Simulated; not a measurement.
# Sn2Nb2Rh2, BLYP: a self-consistent calculation at fixed positions

Program: an electronic-structure code (development build), plane waves with its own PAW datasets. The cell is strained, with displaced atoms. It was generated, and needn't be a real material.

## Input

Lengths are in Å, energies in eV and positions fractional. Keys for the starting density, mixing and convergence are left out.

```yaml
crystal:
  lattice:
    - [-3.048666, 6.19186, 3.31573]
    - [3.063096, 0.106566, 3.117028]
    - [3.083365, 3.070131, 0.086297]
  atoms:
    - { symbol: Sn, position: [0.131241, 0.406177, 0.252947] }
    - { symbol: Sn, position: [0.653478, 0.895483, 0.199545] }
    - { symbol: Nb, position: [0.052889, 0.066925, 0.922097] }
    - { symbol: Nb, position: [0.489397, 0.448331, 0.026355] }
    - { symbol: Rh, position: [0.246568, 0.789353, 0.491709] }
    - { symbol: Rh, position: [0.730416, 0.190163, 0.472481] }
kpoints:
  mp_grid: { grid: [3, 5, 5], shift: [0.0, 0.0, 0.0] }
magnetization:
  spin_polarized: false
scf:
  occupations: { method: fermi_dirac }
  lower_state_search: "off"
hamiltonian:
  pseudopotentials: { kind: paw }
  xc: blyp
basis:
  ecutwfc: 420
```

## Result

- Free energy: -34041.5166 eV per cell, -5673.5861 eV per atom (its zero depends on the PAW datasets)
- Energy extrapolated to zero smearing: -34041.4194 eV per cell
- Valence electrons: 88
- k-points at the start of the run: 38
- Spin: not polarised

Electrons near each atom are the smooth valence density's integral over a sphere (radii in Å: Sn 1.40, Nb 1.40, Rh 1.40). The spheres may overlap, only waves up to 11 Å⁻¹ are summed, and the values aren't ionic charges.

| Atom | Electrons |
|---|---|
| Sn 1 | 13.07 |
| Sn 2 | 12.86 |
| Nb 3 | 11.54 |
| Nb 4 | 11.35 |
| Rh 5 | 16.44 |
| Rh 6 | 16.41 |

Long-wave Fourier components of the smooth valence density, as the integral over the cell of the density times exp(-iG·r), in electrons:

| h k l | d, Å | Re | Im |
|---|---|---|---|
| 1 0 0 | 7.247 | -0.81 | -3.50 |
| 0 1 1 | 3.730 | -6.17 | 0.37 |
| 0 1 0 | 3.680 | 7.02 | -5.02 |
| 1 0 1 | 3.642 | 1.27 | 3.88 |
| 1 1 1 | 3.635 | -3.68 | 12.7 |
| 2 0 0 | 3.624 | -13.9 | -25.8 |
| 0 0 1 | 3.503 | -6.51 | -18.3 |
| 1 -1 0 | 3.472 | -8.80 | 16.7 |
| 1 1 0 | 3.119 | 15.8 | 5.27 |
| 1 -1 -1 | 3.070 | 17.9 | -4.04 |
| 2 0 1 | 3.052 | 17.9 | 5.21 |
| 2 1 1 | 2.917 | 8.84 | -3.39 |
| 1 0 -1 | 2.821 | -3.93 | -2.98 |
| 2 -1 0 | 2.772 | -5.86 | 1.29 |

This state isn't known to be the ground state.
